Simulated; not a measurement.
# TiSe, PBE +U with spin-orbit coupling: a self-consistent calculation at fixed positions

Program: an electronic-structure code (development build), plane waves with its own PAW datasets. The cell is a known structure type with other elements put in, at an estimated volume. It was generated, and needn't be a real material.

## Input

Lengths are in Å, energies in eV and positions fractional. Keys for the starting density, mixing and convergence are left out.

```yaml
crystal:
  lattice:
    - [0.0, 2.829194, 2.829194]
    - [2.829194, 0.0, 2.829194]
    - [2.829194, 2.829194, 0.0]
  atoms:
    - { symbol: Ti, position: [0.0, 0.0, 0.0] }
    - { symbol: Se, position: [0.5, 0.5, 0.5] }
kpoints:
  mp_grid: { grid: [6, 6, 6], shift: [0.0, 0.0, 0.0] }
magnetization:
  noncollinear: true
  spin_orbit: true
scf:
  occupations: { method: fermi_dirac }
hamiltonian:
  pseudopotentials: { kind: paw_fr }
  xc: pbe
  hubbard:
    projectors: all-electron-ortho-atomic
    sites: [{ species: Ti, l: d, u_eff: 2.14 }]
basis:
  ecutwfc: 420
```

## Result

- Free energy: -7968.3851 eV per cell, -3984.1925 eV per atom (its zero depends on the PAW datasets)
- Energy extrapolated to zero smearing: -7968.3818 eV per cell
- Valence electrons: 28
- k-points at the start of the run: 112 (the crystal's symmetry wasn't imposed)
- Spin: spinor wavefunctions, with every site's spin moment under 0.01 μB

Electrons near each atom are the smooth valence density's integral over a sphere (radii in Å: Ti 1.40, Se 1.40). The spheres may overlap, only waves up to 11 Å⁻¹ are summed, and the values aren't ionic charges.

| Atom | Electrons |
|---|---|
| Ti 1 | 10.53 |
| Se 2 | 15.06 |

Eigenvalues of the Hubbard occupation matrices (spin and orbital together):

- Ti 1 3d: 0.08 0.08 0.08 0.08 0.15 0.15 0.15 0.15 0.91 0.91

Long-wave Fourier components of the smooth valence density, as the integral over the cell of the density times exp(-iG·r), in electrons:

| h k l | d, Å | Re | Im |
|---|---|---|---|
| 0 0 1 | 3.267 | -3.78 | 0.00 |
| 0 1 0 | 3.267 | -3.78 | 0.00 |
| 1 0 0 | 3.267 | -3.78 | 0.00 |
| 1 1 1 | 3.267 | -3.78 | 0.00 |
| 0 1 1 | 2.829 | 17.4 | 0.00 |
| 1 0 1 | 2.829 | 17.4 | 0.00 |
| 1 1 0 | 2.829 | 17.4 | 0.00 |
| 0 1 -1 | 2.001 | 12.7 | 0.00 |
| 1 0 -1 | 2.001 | 12.7 | 0.00 |
| 1 1 2 | 2.001 | 12.7 | 0.00 |
| 1 2 1 | 2.001 | 12.7 | 0.00 |
| 1 -1 0 | 2.001 | 12.7 | 0.00 |
| 2 1 1 | 2.001 | 12.7 | 0.00 |
| 0 1 2 | 1.706 | -2.62 | 0.00 |

A later search on this cell and these settings reached a state 435 meV per atom lower, so the state above isn't the ground state.
